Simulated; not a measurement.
# Au4Lu4, PBE: a self-consistent calculation at fixed positions

Program: an electronic-structure code (development build), plane waves with its own PAW datasets. The cell is a slab in vacuum. It was generated, and needn't be a real material.

## Input

Lengths are in Å, energies in eV and positions fractional. Keys for the starting density, mixing and convergence are left out.

```yaml
crystal:
  lattice:
    - [3.54194, 0.0, 0.0]
    - [-0.009055, -3.535913, 0.0]
    - [0.0, 0.0, 29.58086016]
  atoms:
    - { symbol: Au, position: [0.99227, 0.987704, 0.35236636] }
    - { symbol: Au, position: [0.985026, 0.969089, 0.47007715] }
    - { symbol: Au, position: [0.991339, 0.023954, 0.59254392] }
    - { symbol: Au, position: [0.002916, 0.974778, 0.71265203] }
    - { symbol: Lu, position: [0.489632, 0.479448, 0.28734797] }
    - { symbol: Lu, position: [0.49602, 0.477289, 0.41259165] }
    - { symbol: Lu, position: [0.50929, 0.475121, 0.52990817] }
    - { symbol: Lu, position: [0.490838, 0.442369, 0.65393889] }
kpoints:
  mp_grid: { grid: [5, 5, 1], shift: [0.0, 0.5, 0.0] }
magnetization:
  spin_polarized: false
scf:
  occupations: { method: gaussian, width: 0.0186 }
  lower_state_search: "off"
hamiltonian:
  pseudopotentials: { kind: paw }
  xc: pbe
efield:
  axis: 3
  dipole_correction: true
basis:
  ecutwfc: 420
```

## Result

- Free energy: -111531.4436 eV per cell, -13941.4304 eV per atom (its zero depends on the PAW datasets)
- Energy extrapolated to zero smearing: -111531.4429 eV per cell
- Valence electrons: 176
- k-points at the start of the run: 13
- Spin: not polarised

Electrons near each atom are the smooth valence density's integral over a sphere (radii in Å: Au 1.40, Lu 1.40). The spheres may overlap, only waves up to 11 Å⁻¹ are summed, and the values aren't ionic charges.

| Atom | Electrons |
|---|---|
| Au 1 | 17.87 |
| Au 2 | 17.93 |
| Au 3 | 17.88 |
| Au 4 | 17.74 |
| Lu 5 | 22.68 |
| Lu 6 | 22.83 |
| Lu 7 | 22.81 |
| Lu 8 | 22.79 |

Long-wave Fourier components of the smooth valence density, as its integral over the cell times exp(-iG·r), in electrons:

| h k l | d, Å | Re | Im |
|---|---|---|---|
| 0 0 1 | 29.581 | -116 | -1.94 |
| 0 0 2 | 14.790 | 6.27 | 0.23 |
| 0 0 3 | 9.860 | 36.8 | 0.78 |
| 0 0 4 | 7.395 | -3.96 | 3.53 |
| 0 0 5 | 5.916 | -23.5 | -7.68 |
| 0 0 6 | 4.930 | 4.91 | 2.05 |
| 0 0 7 | 4.226 | 17.9 | 12.2 |
| 0 0 8 | 3.698 | -6.73 | -21.4 |
| 1 0 0 | 3.542 | -21.2 | 0.74 |
| 0 1 0 | 3.536 | -20.0 | -10.9 |
| 1 0 1 | 3.517 | 13.8 | 14.0 |
| 1 0 -1 | 3.517 | 14.0 | -17.9 |
| 0 1 1 | 3.511 | 15.8 | 24.0 |
| 0 1 -1 | 3.511 | 10.5 | -8.99 |

This state isn't known to be the ground state.
